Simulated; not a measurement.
# Rh2La2, HSE06: a self-consistent calculation at fixed positions

Program: an electronic-structure code (development build), plane waves with its own PAW datasets. The cell is a known structure type with other elements put in, then strained and with its atoms displaced. It was generated, and needn't be a real material.

## Input

Lengths are in Å, energies in eV and positions fractional. Keys for the starting density, mixing and convergence are left out.

```yaml
crystal:
  lattice:
    - [2.210582, 4.042082, -0.251352]
    - [-2.424805, 4.165764, -0.105097]
    - [-0.156753, -0.220568, 4.876725]
  atoms:
    - { symbol: Rh, position: [0.035792, 0.984302, 0.995756], spin: 1.0 }
    - { symbol: Rh, position: [0.041952, 0.963255, 0.491456], spin: 1.0 }
    - { symbol: La, position: [0.349748, 0.301724, 0.150497] }
    - { symbol: La, position: [0.678908, 0.640667, 0.749187] }
kpoints:
  mp_grid: { grid: [5, 4, 4], shift: [0, 0, 0] }
magnetization:
  spin_polarized: true
scf:
  occupations: { method: fermi_dirac, width: 0.024 }
hamiltonian:
  pseudopotentials: { kind: paw }
  xc: hse06
basis:
  ecutwfc: 420
```

## Result

- Free energy: -25320.3021 eV per cell, -6330.0755 eV per atom (its zero depends on the PAW datasets)
- Energy extrapolated to zero smearing: -25320.3007 eV per cell
- Valence electrons: 56
- k-points at the start of the run: 42
- Spin: collinear
- Total spin moment of the cell: about 0.3 μB

Electrons near each atom are the smooth valence density's integral over a sphere (radii in Å: Rh 1.40, La 1.40). The spheres may overlap, only waves up to 11 Å⁻¹ are summed, and the values aren't ionic charges. The spin moments are the program's own, from other spheres that don't overlap.

| Atom | Electrons | Spin moment, μB |
|---|---|---|
| Rh 1 | 16.76 | 0.17 |
| Rh 2 | 16.54 | 0.25 |
| La 3 | 8.38 | -0.02 |
| La 4 | 8.38 | -0.02 |

Long-wave Fourier components of the smooth valence density, as its integral over the cell times exp(-iG·r), in electrons:

| h k l | d, Å | Re | Im |
|---|---|---|---|
| 0 0 1 | 4.854 | 4.14 | 0.99 |
| 0 1 0 | 4.126 | 20.3 | 3.29 |
| 1 1 0 | 4.087 | 20.2 | -2.68 |
| 1 0 0 | 3.929 | 19.2 | -5.74 |
| 1 1 -1 | 3.277 | -8.78 | 1.19 |
| 1 0 -1 | 3.217 | 5.66 | -1.61 |
| 0 1 1 | 3.166 | -7.11 | -5.83 |
| 0 1 -1 | 3.122 | 5.89 | -2.00 |
| 1 1 1 | 2.995 | 4.81 | 0.79 |
| 1 0 1 | 2.914 | -7.11 | -1.50 |
| 0 0 2 | 2.427 | 13.9 | -1.14 |
| 1 2 0 | 2.408 | 21.8 | 2.77 |
| 1 -1 0 | 2.311 | 19.1 | -7.62 |
| 2 1 0 | 2.291 | 19.5 | -5.12 |

This state isn't known to be the ground state.
